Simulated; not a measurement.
# K4Pb2H2, LDA with spin-orbit coupling: a self-consistent calculation at fixed positions

Program: an electronic-structure code (development build), plane waves with its own PAW datasets. The cell is a known structure type with other elements put in, at an estimated volume. It was generated, and needn't be a real material.

## Input

Lengths are in Å, energies in eV and positions fractional. Keys for the starting density, mixing and convergence are left out.

```yaml
crystal:
  lattice:
    - [-6.176867, 0.0, 0.0]
    - [0.0, -4.113767, 5.239051]
    - [0.0, 4.113767, 5.239051]
  atoms:
    - { symbol: K, position: [0.75, 0.3213, 0.0147] }
    - { symbol: K, position: [0.25, 0.0147, 0.3213] }
    - { symbol: K, position: [0.75, 0.9547, 0.6869] }
    - { symbol: K, position: [0.25, 0.6869, 0.9547] }
    - { symbol: Pb, position: [0.75, 0.7719, 0.2281] }
    - { symbol: Pb, position: [0.25, 0.2281, 0.7719] }
    - { symbol: H, position: [0.0, 0.4907, 0.4907] }
    - { symbol: H, position: [0.5, 0.4907, 0.4907] }
kpoints:
  mp_grid: { grid: [3, 3, 3], shift: [0.5, 0.5, 0.5] }
magnetization:
  noncollinear: true
  spin_orbit: true
scf:
  occupations: { method: fermi_dirac }
hamiltonian:
  pseudopotentials: { kind: paw_fr }
  xc: lda
basis:
  ecutwfc: 420
```

## Result

- Free energy: -29293.5724 eV per cell, -3661.6965 eV per atom (its zero depends on the PAW datasets)
- Energy extrapolated to zero smearing: -29293.5025 eV per cell
- Valence electrons: 66
- k-points at the start of the run: 8
- Spin: spinor wavefunctions, with every site's spin moment under 0.01 μB

Electrons near each atom are the smooth valence density's integral over a sphere (radii in Å: K 1.40, Pb 1.40, H 0.66). The spheres may overlap, only waves up to 11 Å⁻¹ are summed, and the values aren't ionic charges.

| Atom | Electrons |
|---|---|
| K 1 | 7.83 |
| K 2 | 7.83 |
| K 3 | 7.84 |
| K 4 | 7.84 |
| Pb 5 | 12.06 |
| Pb 6 | 12.06 |
| H 7 | 0.47 |
| H 8 | 0.47 |

Long-wave Fourier components of the smooth valence density, as its integral over the cell times exp(-iG·r), in electrons:

| h k l | d, Å | Re | Im |
|---|---|---|---|
| 0 0 1 | 6.471 | 10.0 | 1.47 |
| 0 1 0 | 6.471 | 10.0 | 1.47 |
| 0 1 1 | 5.239 | 8.19 | -0.90 |
| 1 0 1 | 4.468 | 11.0 | 0.54 |
| 1 0 -1 | 4.468 | -11.0 | 0.54 |
| 1 1 0 | 4.468 | -11.0 | -0.54 |
| 1 -1 0 | 4.468 | 11.0 | -0.54 |
| 0 1 -1 | 4.114 | -23.1 | 0.00 |
| 1 1 -1 | 3.424 | 16.8 | 0.00 |
| 1 -1 1 | 3.424 | -16.8 | 0.00 |
| 0 0 2 | 3.236 | -11.3 | 2.47 |
| 0 2 0 | 3.236 | -11.3 | 2.47 |
| 0 1 2 | 3.215 | -12.2 | -1.73 |
| 0 2 1 | 3.215 | -12.2 | -1.73 |

This state isn't known to be the ground state.
